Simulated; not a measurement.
# SnThNi, a composed functional: a self-consistent calculation at fixed positions

Program: an electronic-structure code (development build), plane waves with its own PAW datasets. The cell is strained, with displaced atoms. It was generated, and needn't be a real material.

## Input

Lengths are in Å, energies in eV and positions fractional. Keys for the starting density, mixing and convergence are left out.

```yaml
crystal:
  lattice:
    - [0.01028, 3.206183, 3.256117]
    - [3.354589, -0.044186, 3.310583]
    - [3.322072, 3.228132, -0.011669]
  atoms:
    - { symbol: Sn, position: [0.463552, 0.511227, 0.496042] }
    - { symbol: Th, position: [0.278105, 0.274533, 0.219707] }
    - { symbol: Ni, position: [0.001834, 0.954003, 0.018446] }
kpoints:
  mp_grid: { grid: [5, 5, 5], shift: [0.5, 0.5, 0.5] }
magnetization:
  spin_polarized: false
scf:
  occupations: { method: fermi_dirac }
  lower_state_search: "off"
hamiltonian:
  pseudopotentials: { kind: paw }
  xc: { exchange: r2scan, correlation: pbesol }
basis:
  ecutwfc: 500
```

## Result

- Free energy: -25155.5339 eV per cell, -8385.1780 eV per atom (its zero depends on the PAW datasets)
- Energy extrapolated to zero smearing: -25155.4973 eV per cell
- Valence electrons: 44
- k-points at the start of the run: 63
- Spin: not polarised

Electrons near each atom are the smooth valence density's integral over a sphere (radii in Å: Sn 1.40, Th 1.40, Ni 1.38). The spheres may overlap, only waves up to 11 Å⁻¹ are summed, and the values aren't ionic charges.

| Atom | Electrons |
|---|---|
| Sn 1 | 12.65 |
| Th 2 | 8.85 |
| Ni 3 | 17.60 |

Long-wave Fourier components of the smooth valence density, as its integral over the cell times exp(-iG·r), in electrons:

| h k l | d, Å | Re | Im |
|---|---|---|---|
| 0 1 0 | 3.846 | 3.76 | -0.65 |
| 0 0 1 | 3.796 | 6.25 | -7.51 |
| 1 1 1 | 3.776 | 6.05 | 6.16 |
| 1 0 0 | 3.761 | 4.55 | -7.85 |
| 0 1 1 | 3.333 | 18.4 | 1.91 |
| 1 1 0 | 3.288 | 18.1 | 6.84 |
| 1 0 1 | 3.239 | 18.0 | 0.32 |
| 1 2 1 | 2.356 | 18.9 | 5.34 |
| 0 1 -1 | 2.331 | 19.0 | 3.41 |
| 1 -1 0 | 2.330 | 19.3 | -1.67 |
| 1 0 -1 | 2.326 | 19.7 | 1.81 |
| 1 1 2 | 2.315 | 19.7 | 1.92 |
| 2 1 1 | 2.285 | 18.9 | 3.65 |
| 0 2 1 | 2.017 | 4.36 | 6.31 |

This state isn't known to be the ground state.
